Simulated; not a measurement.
# Cd4Sb6I2, r2SCAN: a self-consistent calculation at fixed positions

Program: an electronic-structure code (development build), plane waves with its own PAW datasets. The cell is a known structure type with other elements put in, at an estimated volume. It was generated, and needn't be a real material.

## Input

Lengths are in Å, energies in eV and positions fractional. Keys for the starting density, mixing and convergence are left out.

```yaml
crystal:
  lattice:
    - [4.41375, 4.997931, 0.0]
    - [4.41375, -4.997931, 0.0]
    - [1.370003, 0.0, -7.931504]
  atoms:
    - { symbol: Cd, position: [0.141, 0.859, 0.0] }
    - { symbol: Cd, position: [0.859, 0.141, 0.5] }
    - { symbol: Cd, position: [0.645, 0.355, 0.931] }
    - { symbol: Cd, position: [0.355, 0.645, 0.431] }
    - { symbol: Sb, position: [0.19, 0.104, 0.676] }
    - { symbol: Sb, position: [0.104, 0.19, 0.176] }
    - { symbol: Sb, position: [0.032, 0.452, 0.96] }
    - { symbol: Sb, position: [0.452, 0.032, 0.46] }
    - { symbol: Sb, position: [0.432, 0.344, 0.239] }
    - { symbol: Sb, position: [0.344, 0.432, 0.739] }
    - { symbol: I, position: [0.614, 0.866, 0.94] }
    - { symbol: I, position: [0.866, 0.614, 0.44] }
kpoints:
  mp_grid: { grid: [3, 3, 3], shift: [0.5, 0.5, 0.0] }
magnetization:
  spin_polarized: false
scf:
  occupations: { method: fermi_dirac, width: 0.0306 }
  lower_state_search: "off"
hamiltonian:
  pseudopotentials: { kind: paw }
  xc: r2scan
basis:
  ecutwfc: 500
```

## Result

- Free energy: -87122.0779 eV per cell, -7260.1732 eV per atom (its zero depends on the PAW datasets)
- Energy extrapolated to zero smearing: -87122.0779 eV per cell
- Valence electrons: 204
- k-points at the start of the run: 10
- Spin: not polarised

Electrons near each atom are the smooth valence density's integral over a sphere (radii in Å: Cd 1.40, Sb 1.40, I 1.40). The spheres may overlap, only waves up to 11 Å⁻¹ are summed, and the values aren't ionic charges.

| Atom | Electrons |
|---|---|
| Cd 1 | 18.71 |
| Cd 2 | 18.71 |
| Cd 3 | 18.83 |
| Cd 4 | 18.83 |
| Sb 5 | 13.54 |
| Sb 6 | 13.54 |
| Sb 7 | 13.47 |
| Sb 8 | 13.47 |
| Sb 9 | 13.48 |
| Sb 10 | 13.48 |
| I 11 | 15.09 |
| I 12 | 15.09 |

Long-wave Fourier components of the smooth valence density, as its integral over the cell times exp(-iG·r), in electrons:

| h k l | d, Å | Re | Im |
|---|---|---|---|
| 0 1 0 | 6.562 | -4.25 | -21.9 |
| 1 0 0 | 6.562 | -4.25 | -21.9 |
| 0 1 1 | 5.409 | -3.85 | 1.72 |
| 1 0 1 | 5.409 | 3.85 | -1.72 |
| 1 -1 0 | 4.998 | 4.54 | 0.00 |
| 0 1 -1 | 4.764 | -8.76 | -1.86 |
| 1 0 -1 | 4.764 | 8.76 | 1.86 |
| 1 1 0 | 4.349 | 14.0 | -5.03 |
| 1 -1 1 | 4.228 | -0.45 | -21.2 |
| 1 -1 -1 | 4.228 | 0.45 | -21.2 |
| 0 0 2 | 3.966 | 54.1 | 30.9 |
| 0 1 2 | 3.605 | -8.80 | 7.40 |
| 1 0 2 | 3.605 | -8.80 | 7.40 |
| 0 2 0 | 3.281 | 2.44 | 1.96 |

This state isn't known to be the ground state.
